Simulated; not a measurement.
# Li4O8W2, a composed functional: a self-consistent calculation at fixed positions

Program: an electronic-structure code (development build), plane waves with its own PAW datasets. The cell is a slab in vacuum. It was generated, and needn't be a real material.

## Input

Lengths are in Å, energies in eV and positions fractional. Keys for the starting density, mixing and convergence are left out.

```yaml
crystal:
  lattice:
    - [5.661131, 0.0, 0.0]
    - [2.682186, 7.076002, 0.0]
    - [0.0, 0.0, 12.521012]
  atoms:
    - { symbol: Li, position: [0.120426, 0.254857, 0.227129] }
    - { symbol: Li, position: [0.407319, 0.940417, 0.069384] }
    - { symbol: Li, position: [0.051209, 0.345879, 0.007545] }
    - { symbol: Li, position: [0.770241, 0.648424, 0.167597] }
    - { symbol: O, position: [0.061987, 0.112456, 0.080016] }
    - { symbol: O, position: [0.812198, 0.863325, 0.083113] }
    - { symbol: O, position: [0.127227, 0.467786, 0.149713] }
    - { symbol: O, position: [0.40712, 0.734359, 0.15259] }
    - { symbol: W, position: [0.768646, 0.0954, 0.141313] }
    - { symbol: W, position: [0.402187, 0.508438, 0.094488] }
    - { symbol: O, position: [0.500218, 0.066577, 0.244603] }
    - { symbol: O, position: [0.660993, 0.375799, 0.199263] }
    - { symbol: O, position: [0.924236, 0.045548, 0.274665] }
    - { symbol: O, position: [0.530662, 0.220529, 0.049983] }
kpoints:
  mp_grid: { grid: [4, 3, 1], shift: [0.0, 0.0, 0.0] }
magnetization:
  spin_polarized: false
scf:
  occupations: { method: fermi_dirac }
  lower_state_search: "off"
hamiltonian:
  pseudopotentials: { kind: paw }
  xc: { exchange: slater, correlation: lyp }
basis:
  ecutwfc: 420
```

## Result

- Free energy: -25242.9525 eV per cell, -1803.0680 eV per atom (its zero depends on the PAW datasets)
- Energy extrapolated to zero smearing: -25242.8278 eV per cell
- Valence electrons: 88
- k-points at the start of the run: 7
- Spin: not polarised

Electrons near each atom are the smooth valence density's integral over a sphere (radii in Å: Li 1.40, O 0.95, W 1.40). The spheres may overlap, only waves up to 11 Å⁻¹ are summed, and the values aren't ionic charges.

| Atom | Electrons |
|---|---|
| Li 1 | 3.08 |
| Li 2 | 3.35 |
| Li 3 | 2.79 |
| Li 4 | 3.25 |
| O 5 | 5.69 |
| O 6 | 5.66 |
| O 7 | 5.67 |
| O 8 | 5.60 |
| W 9 | 13.92 |
| W 10 | 12.98 |
| O 11 | 5.41 |
| O 12 | 5.60 |
| O 13 | 5.51 |
| O 14 | 5.80 |

Long-wave Fourier components of the smooth valence density, as its integral over the cell times exp(-iG·r), in electrons:

| h k l | d, Å | Re | Im |
|---|---|---|---|
| 0 0 1 | 12.521 | 50.4 | -59.3 |
| 0 1 0 | 7.076 | 7.47 | -16.2 |
| 0 0 2 | 6.261 | -6.40 | -52.9 |
| 0 1 1 | 6.160 | -11.4 | -14.2 |
| 0 1 -1 | 6.160 | 9.51 | -0.70 |
| 1 0 0 | 5.294 | -7.91 | 7.49 |
| 1 1 0 | 5.218 | 14.1 | 14.2 |
| 1 0 1 | 4.876 | 0.99 | 6.07 |
| 1 0 -1 | 4.876 | -13.9 | -3.65 |
| 1 1 1 | 4.816 | 15.8 | -0.88 |
| 1 1 -1 | 4.816 | -1.07 | 20.3 |
| 0 1 2 | 4.689 | -9.00 | 5.24 |
| 0 1 -2 | 4.689 | -0.51 | -0.58 |
| 0 0 3 | 4.174 | -19.8 | -19.2 |

This state isn't known to be the ground state.
